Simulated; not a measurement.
# VH2, PBE: a self-consistent calculation at fixed positions

Program: an electronic-structure code (development build), plane waves with its own PAW datasets. The cell is strained, with displaced atoms. It was generated, and needn't be a real material.

## Input

Lengths are in Å, energies in eV and positions fractional. Keys for the starting density, mixing and convergence are left out.

```yaml
crystal:
  lattice:
    - [0.002213, 2.099029, 2.127136]
    - [2.170279, -0.036466, 2.165815]
    - [2.169848, 2.137277, -0.036034]
  atoms:
    - { symbol: V, position: [0.98592, 0.011584, 0.953106] }
    - { symbol: H, position: [0.297263, 0.234353, 0.179412] }
    - { symbol: H, position: [0.730921, 0.737431, 0.762815] }
kpoints:
  mp_grid: { grid: [7, 7, 7], shift: [0.5, 0.5, 0.0] }
magnetization:
  spin_polarized: false
scf:
  occupations: { method: fermi_dirac }
  lower_state_search: "off"
hamiltonian:
  pseudopotentials: { kind: paw }
  xc: pbe
basis:
  ecutwfc: 420
```

## Result

- Free energy: -2944.6091 eV per cell, -981.5364 eV per atom (its zero depends on the PAW datasets)
- Energy extrapolated to zero smearing: -2944.5815 eV per cell
- Valence electrons: 15
- k-points at the start of the run: 172
- Spin: not polarised

Electrons near each atom are the smooth valence density's integral over a sphere (radii in Å: V 1.40, H 0.66). The spheres may overlap, only waves up to 11 Å⁻¹ are summed, and the values aren't ionic charges.

| Atom | Electrons |
|---|---|
| V 1 | 12.47 |
| H 2 | 0.75 |
| H 3 | 0.75 |

Long-wave Fourier components of the smooth valence density, as its integral over the cell times exp(-iG·r), in electrons:

| h k l | d, Å | Re | Im |
|---|---|---|---|
| 0 1 0 | 2.519 | 7.21 | -0.53 |
| 0 0 1 | 2.518 | 7.21 | 2.16 |
| 1 1 1 | 2.462 | 6.63 | 2.14 |
| 1 0 0 | 2.459 | 6.75 | 0.65 |
| 0 1 1 | 2.169 | 5.17 | 1.11 |
| 1 1 0 | 2.163 | 5.25 | 0.10 |
| 1 0 1 | 2.135 | 4.72 | 2.22 |
| 0 1 -1 | 1.547 | 4.29 | -1.48 |
| 1 2 1 | 1.533 | 4.35 | 1.07 |
| 1 0 -1 | 1.531 | 4.30 | -0.94 |
| 1 1 2 | 1.522 | 3.68 | 2.38 |
| 1 -1 0 | 1.521 | 4.33 | 0.51 |
| 2 1 1 | 1.494 | 3.96 | 1.48 |
| 1 2 0 | 1.316 | 2.93 | -0.15 |

This state isn't known to be the ground state.
